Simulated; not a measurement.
# Se2Cs4Cl12, PBE: a self-consistent calculation at fixed positions

Program: an electronic-structure code (development build), plane waves with its own PAW datasets. The cell is strained, with displaced atoms. It was generated, and needn't be a real material.

## Input

Lengths are in Å, energies in eV and positions fractional. Keys for the starting density, mixing and convergence are left out.

```yaml
crystal:
  lattice:
    - [-4.749761, 10.257549, 4.840465]
    - [4.93182, -0.003628, 5.02978]
    - [5.246674, 5.536472, -0.318482]
  atoms:
    - { symbol: Se, position: [3.6e-05, 0.993566, 0.003775] }
    - { symbol: Se, position: [0.502945, 0.495103, 0.004013] }
    - { symbol: Cs, position: [0.121384, 0.374193, 0.252916] }
    - { symbol: Cs, position: [0.624005, 0.878853, 0.252957] }
    - { symbol: Cs, position: [0.371078, 0.129469, 0.757345] }
    - { symbol: Cs, position: [0.874833, 0.6309, 0.743371] }
    - { symbol: Cl, position: [0.383103, 0.59895, 0.244298] }
    - { symbol: Cl, position: [0.888527, 0.115378, 0.238045] }
    - { symbol: Cl, position: [0.117307, 0.883044, 0.23993] }
    - { symbol: Cl, position: [0.617608, 0.379597, 0.237512] }
    - { symbol: Cl, position: [0.117513, 0.879964, 0.770736] }
    - { symbol: Cl, position: [0.611351, 0.390705, 0.756354] }
    - { symbol: Cl, position: [0.387178, 0.616047, 0.76014] }
    - { symbol: Cl, position: [0.878013, 0.115339, 0.76938] }
    - { symbol: Cl, position: [0.117548, 0.345351, 0.768975] }
    - { symbol: Cl, position: [0.619977, 0.850499, 0.760435] }
    - { symbol: Cl, position: [0.384106, 0.138984, 0.233665] }
    - { symbol: Cl, position: [0.88076, 0.654436, 0.244061] }
kpoints:
  mp_grid: { grid: [2, 3, 3], shift: [0.5, 0.0, 0.0] }
magnetization:
  spin_polarized: false
scf:
  occupations: { method: fermi_dirac, width: 0.0445 }
  lower_state_search: "off"
hamiltonian:
  pseudopotentials: { kind: paw }
  xc: pbe
basis:
  ecutwfc: 420
```

## Result

- Free energy: -46595.5083 eV per cell, -2588.6393 eV per atom (its zero depends on the PAW datasets)
- Energy extrapolated to zero smearing: -46595.5083 eV per cell
- Valence electrons: 152
- k-points at the start of the run: 9
- Spin: not polarised

Electrons near each atom are the smooth valence density's integral over a sphere (radii in Å: Se 1.40, Cs 1.40, Cl 1.28). The spheres may overlap, only waves up to 11 Å⁻¹ are summed, and the values aren't ionic charges.

| Atom | Electrons |
|---|---|
| Se 1 | 14.82 |
| Se 2 | 14.80 |
| Cs 3 | 6.69 |
| Cs 4 | 6.69 |
| Cs 5 | 6.69 |
| Cs 6 | 6.69 |
| Cl 7 | 6.20 |
| Cl 8 | 6.20 |
| Cl 9 | 6.15 |
| Cl 10 | 6.16 |
| Cl 11 | 6.20 |
| Cl 12 | 6.21 |
| Cl 13 | 6.15 |
| Cl 14 | 6.14 |
| Cl 15 | 6.18 |
| Cl 16 | 6.17 |
| Cl 17 | 6.17 |
| Cl 18 | 6.19 |

Long-wave Fourier components of the smooth valence density, as the integral over the cell of the density times exp(-iG·r), in electrons:

| h k l | d, Å | Re | Im |
|---|---|---|---|
| 1 0 0 | 11.486 | -0.08 | 0.34 |
| 1 0 1 | 6.667 | 0.26 | -1.00 |
| 0 0 1 | 6.365 | 33.9 | -0.74 |
| 0 1 0 | 6.206 | 0.27 | 0.01 |
| 0 1 1 | 6.120 | 0.63 | -1.31 |
| 1 1 1 | 5.871 | 34.5 | 0.06 |
| 1 -1 0 | 5.868 | 36.7 | -1.31 |
| 2 0 0 | 5.743 | 35.1 | -0.52 |
| 2 0 1 | 5.309 | 25.7 | -2.13 |
| 1 1 0 | 5.127 | 25.8 | 1.30 |
| 1 -1 -1 | 5.029 | 26.0 | -1.57 |
| 1 0 -1 | 4.878 | 0.33 | -0.06 |
| 2 1 1 | 4.638 | -0.06 | 0.30 |
| 2 -1 0 | 4.599 | -0.81 | 0.66 |

This state isn't known to be the ground state.
